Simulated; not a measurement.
# Cd5PrZr2, PBE: a self-consistent calculation at fixed positions

Program: an electronic-structure code (development build), plane waves with its own PAW datasets. The cell is a crystal's, with a point defect. It was generated, and needn't be a real material.

## Input

Lengths are in Å, energies in eV and positions fractional. Keys for the starting density, mixing and convergence are left out.

```yaml
crystal:
  lattice:
    - [4.384908, -0.03542, -0.041125]
    - [-0.075538, 4.331904, 4.236376]
    - [-0.004698, -4.292781, 4.196271]
  atoms:
    - { symbol: Cd, position: [0.990452, 0.493819, 0.935669] }
    - { symbol: Cd, position: [0.003799, 0.007052, 0.499284] }
    - { symbol: Cd, position: [0.506708, 0.221478, 0.221481] }
    - { symbol: Pr, position: [0.470554, 0.735327, 0.764571] }
    - { symbol: Cd, position: [0.466164, 0.738763, 0.253676] }
    - { symbol: Cd, position: [0.515207, 0.222442, 0.743597] }
    - { symbol: Zr, position: [0.997944, 0.009098, 0.965493] }
    - { symbol: Zr, position: [0.005683, 0.509501, 0.499807] }
kpoints:
  mp_grid: { grid: [4, 3, 3], shift: [0.0, 0.5, 0.0] }
magnetization:
  spin_polarized: false
scf:
  occupations: { method: fermi_dirac }
  lower_state_search: "off"
hamiltonian:
  pseudopotentials: { kind: paw }
  xc: pbe
basis:
  ecutwfc: 420
```

## Result

- Free energy: -56572.4618 eV per cell, -7071.5577 eV per atom (its zero depends on the PAW datasets)
- Energy extrapolated to zero smearing: -56572.2298 eV per cell
- Valence electrons: 137
- k-points at the start of the run: 19
- Spin: not polarised

Electrons near each atom are the smooth valence density's integral over a sphere (radii in Å: Cd 1.40, Pr 1.40, Zr 1.40). The spheres may overlap, only waves up to 11 Å⁻¹ are summed, and the values aren't ionic charges.

| Atom | Electrons |
|---|---|
| Cd 1 | 19.11 |
| Cd 2 | 19.00 |
| Cd 3 | 18.86 |
| Pr 4 | 10.85 |
| Cd 5 | 18.95 |
| Cd 6 | 19.06 |
| Zr 7 | 10.19 |
| Zr 8 | 10.15 |

Long-wave Fourier components of the smooth valence density, as its integral over the cell times exp(-iG·r), in electrons:

| h k l | d, Å | Re | Im |
|---|---|---|---|
| 0 1 0 | 6.056 | 4.09 | -8.54 |
| 0 0 1 | 6.002 | 1.31 | 1.74 |
| 1 0 0 | 4.384 | -7.52 | -2.39 |
| 0 1 -1 | 4.312 | -22.9 | 1.71 |
| 0 1 1 | 4.216 | -5.94 | -6.93 |
| 1 -1 0 | 3.594 | -10.1 | -6.91 |
| 1 0 -1 | 3.544 | -0.71 | -13.4 |
| 1 0 1 | 3.537 | -6.74 | 16.5 |
| 1 1 0 | 3.510 | 2.97 | 6.56 |
| 1 -1 1 | 3.099 | -6.83 | -5.07 |
| 1 -1 -1 | 3.068 | -22.6 | 1.82 |
| 1 1 -1 | 3.050 | -7.15 | 6.07 |
| 0 2 0 | 3.028 | -5.61 | -13.9 |
| 1 1 1 | 3.010 | -21.8 | -5.03 |

This state isn't known to be the ground state.
